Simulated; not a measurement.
# Cs2Ag2Au4, r2SCAN: a self-consistent calculation at fixed positions

Program: an electronic-structure code (development build), plane waves with its own PAW datasets. The cell is a known structure type with other elements put in, then strained and with its atoms displaced. It was generated, and needn't be a real material.

## Input

Lengths are in Å, energies in eV and positions fractional. Keys for the starting density, mixing and convergence are left out.

```yaml
crystal:
  lattice:
    - [0.140238, 4.300659, 0.001089]
    - [8.936089, -1.845444, 0.190292]
    - [-0.114093, -0.001415, -5.564142]
  atoms:
    - { symbol: Cs, position: [0.600971, 0.160159, 0.754316] }
    - { symbol: Cs, position: [0.394589, 0.836961, 0.240171] }
    - { symbol: Ag, position: [0.192647, 0.406803, 0.24316] }
    - { symbol: Ag, position: [0.807967, 0.589479, 0.779883] }
    - { symbol: Au, position: [0.908979, 0.849493, 0.72349] }
    - { symbol: Au, position: [0.043914, 0.134804, 0.241292] }
    - { symbol: Au, position: [0.260878, 0.446548, 0.750564] }
    - { symbol: Au, position: [0.776721, 0.589102, 0.240812] }
kpoints:
  mp_grid: { grid: [4, 2, 3], shift: [0.0, 0.0, 0.0] }
magnetization:
  spin_polarized: false
scf:
  occupations: { method: fermi_dirac }
  lower_state_search: "off"
hamiltonian:
  pseudopotentials: { kind: paw }
  xc: r2scan
basis:
  ecutwfc: 500
```

## Result

- Free energy: -79232.1165 eV per cell, -9904.0146 eV per atom (its zero depends on the PAW datasets)
- Energy extrapolated to zero smearing: -79232.0863 eV per cell
- Valence electrons: 132
- k-points at the start of the run: 14
- Spin: not polarised

Electrons near each atom are the smooth valence density's integral over a sphere (radii in Å: Cs 1.40, Ag 1.40, Au 1.40). The spheres may overlap, only waves up to 11 Å⁻¹ are summed, and the values aren't ionic charges.

| Atom | Electrons |
|---|---|
| Cs 1 | 6.71 |
| Cs 2 | 6.73 |
| Ag 3 | 18.16 |
| Ag 4 | 18.42 |
| Au 5 | 17.95 |
| Au 6 | 17.91 |
| Au 7 | 17.96 |
| Au 8 | 17.91 |

Long-wave Fourier components of the smooth valence density, as its integral over the cell times exp(-iG·r), in electrons:

| h k l | d, Å | Re | Im |
|---|---|---|---|
| 0 1 0 | 8.986 | -31.9 | 4.44 |
| 0 0 1 | 5.561 | 3.57 | -0.45 |
| 0 1 -1 | 4.819 | 13.9 | 1.84 |
| 0 1 1 | 4.643 | -23.0 | -3.59 |
| 0 2 0 | 4.493 | 20.0 | -4.64 |
| 1 0 0 | 4.240 | 31.2 | 3.68 |
| 1 -1 0 | 4.115 | 34.6 | 2.37 |
| 1 1 0 | 3.605 | -28.0 | 4.05 |
| 0 2 -1 | 3.568 | 16.0 | -7.99 |
| 0 2 1 | 3.426 | -11.4 | -2.40 |
| 1 0 -1 | 3.385 | 14.4 | 5.97 |
| 1 -2 0 | 3.385 | -34.8 | -1.30 |
| 1 0 1 | 3.358 | -14.6 | -3.74 |
| 1 -1 1 | 3.325 | 16.0 | -0.61 |

This state isn't known to be the ground state.
